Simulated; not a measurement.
# K2Sn2Sb, a composed functional: a self-consistent calculation at fixed positions

Program: an electronic-structure code (development build), plane waves with its own PAW datasets. The cell is a crystal's, with a point defect. It was generated, and needn't be a real material.

## Input

Lengths are in Å, energies in eV and positions fractional. Keys for the starting density, mixing and convergence are left out.

```yaml
crystal:
  lattice:
    - [2.135364, 3.77741, -0.037292]
    - [-2.233947, 3.834328, 0.053652]
    - [-0.274734, 0.028533, 12.890701]
  atoms:
    - { symbol: K, position: [0.361029, 0.306791, 0.702413] }
    - { symbol: K, position: [0.654539, 0.681472, 0.197763] }
    - { symbol: Sn, position: [0.972714, 0.015334, 0.001927] }
    - { symbol: Sn, position: [0.020067, 0.994427, 0.506001] }
    - { symbol: Sb, position: [0.690549, 0.658619, 0.889197] }
kpoints:
  mp_grid: { grid: [3, 3, 1], shift: [0, 0, 0] }
magnetization:
  spin_polarized: false
scf:
  occupations: { method: fermi_dirac }
hamiltonian:
  pseudopotentials: { kind: paw }
  xc:
    exchange: pbe
    correlation: pbe
    exx: { coeff: 0.106, omega: 0.302 }
basis:
  ecutwfc: 420
```

## Result

The hybrid ran on the mesh above. Its free energy and density were then corrected to a 5×5×2 mesh, by adding the change that a PBE run showed between the two meshes.

- Free energy: -21614.4261 eV per cell, -4322.8852 eV per atom (its zero depends on the PAW datasets)
- Valence electrons: 61
- k-points at the start of the run: 5
- Spin: not polarised

Electrons near each atom are the smooth valence density's integral over a sphere (radii in Å: K 1.40, Sn 1.40, Sb 1.40). The spheres may overlap, only waves up to 11 Å⁻¹ are summed, and the values aren't ionic charges.

| Atom | Electrons |
|---|---|
| K 1 | 7.85 |
| K 2 | 7.81 |
| Sn 3 | 12.22 |
| Sn 4 | 11.97 |
| Sb 5 | 13.14 |

Long-wave Fourier components of the smooth valence density, as its integral over the cell times exp(-iG·r), in electrons:

| h k l | d, Å | Re | Im |
|---|---|---|---|
| 0 0 1 | 12.882 | 11.3 | 9.77 |
| 0 0 2 | 6.441 | 14.5 | 2.85 |
| 0 0 3 | 4.294 | -5.77 | 9.92 |
| 0 1 0 | 3.829 | 9.05 | 8.24 |
| 1 1 0 | 3.805 | 7.15 | -8.74 |
| 1 0 0 | 3.745 | 8.01 | 10.6 |
| 0 1 1 | 3.710 | 0.35 | 5.79 |
| 1 1 1 | 3.653 | -8.81 | -11.6 |
| 1 1 -1 | 3.646 | -0.39 | -4.41 |
| 0 1 -1 | 3.633 | -9.03 | 11.8 |
| 1 0 -1 | 3.630 | -5.57 | 15.7 |
| 1 0 1 | 3.563 | 0.02 | 10.1 |
| 0 1 2 | 3.349 | 12.3 | -2.48 |
| 1 0 -2 | 3.287 | 30.3 | 2.40 |

This state isn't known to be the ground state.
